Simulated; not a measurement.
# Pd5I2Al, BLYP: a self-consistent calculation at fixed positions

Program: an electronic-structure code (development build), plane waves with its own PAW datasets. The cell is strained, with displaced atoms. It was generated, and needn't be a real material.

## Input

Lengths are in Å, energies in eV and positions fractional. Keys for the starting density, mixing and convergence are left out.

```yaml
crystal:
  lattice:
    - [-0.052999, 3.916886, 0.075448]
    - [3.978256, -0.052999, 0.012772]
    - [1.931804, 1.749849, -9.643682]
  atoms:
    - { symbol: Pd, position: [0.005229, 0.017004, 0.01057] }
    - { symbol: I, position: [0.169939, 0.210214, 0.645217] }
    - { symbol: I, position: [0.804065, 0.739353, 0.387354] }
    - { symbol: Pd, position: [0.577394, 0.127916, 0.821987] }
    - { symbol: Pd, position: [0.108098, 0.634782, 0.809821] }
    - { symbol: Pd, position: [0.499765, 0.918331, 0.207445] }
    - { symbol: Pd, position: [0.934175, 0.370975, 0.194348] }
    - { symbol: Al, position: [0.446868, 0.493682, 0.989069] }
kpoints:
  mp_grid: { grid: [5, 5, 2], shift: [0.5, 0.5, 0.5] }
magnetization:
  spin_polarized: false
scf:
  occupations: { method: cold, width: 0.292 }
  lower_state_search: "off"
hamiltonian:
  pseudopotentials: { kind: paw }
  xc: blyp
basis:
  ecutwfc: 420
```

## Result

- Free energy: -50539.6500 eV per cell, -6317.4563 eV per atom (its zero depends on the PAW datasets)
- Energy extrapolated to zero smearing: -50539.6646 eV per cell
- Valence electrons: 127
- k-points at the start of the run: 25
- Spin: not polarised

Electrons near each atom are the smooth valence density's integral over a sphere (radii in Å: Pd 1.40, I 1.40, Al 1.40). The spheres may overlap, only waves up to 11 Å⁻¹ are summed, and the values aren't ionic charges.

| Atom | Electrons |
|---|---|
| Pd 1 | 17.58 |
| I 2 | 15.32 |
| I 3 | 15.33 |
| Pd 4 | 17.64 |
| Pd 5 | 17.65 |
| Pd 6 | 17.68 |
| Pd 7 | 17.56 |
| Al 8 | 2.39 |

Long-wave Fourier components of the smooth valence density, as its integral over the cell times exp(-iG·r), in electrons:

| h k l | d, Å | Re | Im |
|---|---|---|---|
| 0 0 1 | 9.682 | 22.0 | -0.01 |
| 0 0 2 | 4.841 | -29.6 | 3.31 |
| 0 1 0 | 3.901 | 17.7 | -4.00 |
| 0 1 1 | 3.890 | 25.6 | -6.35 |
| 1 0 0 | 3.865 | 19.9 | 3.27 |
| 1 0 1 | 3.808 | 28.3 | -0.07 |
| 1 0 -1 | 3.405 | -16.2 | -2.63 |
| 0 1 -1 | 3.397 | -0.91 | -4.67 |
| 0 1 2 | 3.375 | -14.7 | -0.61 |
| 1 0 2 | 3.291 | -2.59 | -4.72 |
| 0 0 3 | 3.227 | -14.6 | -0.36 |
| 1 -1 0 | 2.828 | -11.9 | 4.00 |
| 1 0 -2 | 2.807 | 24.9 | 7.00 |
| 0 1 -2 | 2.785 | 28.1 | 6.23 |

This state isn't known to be the ground state.
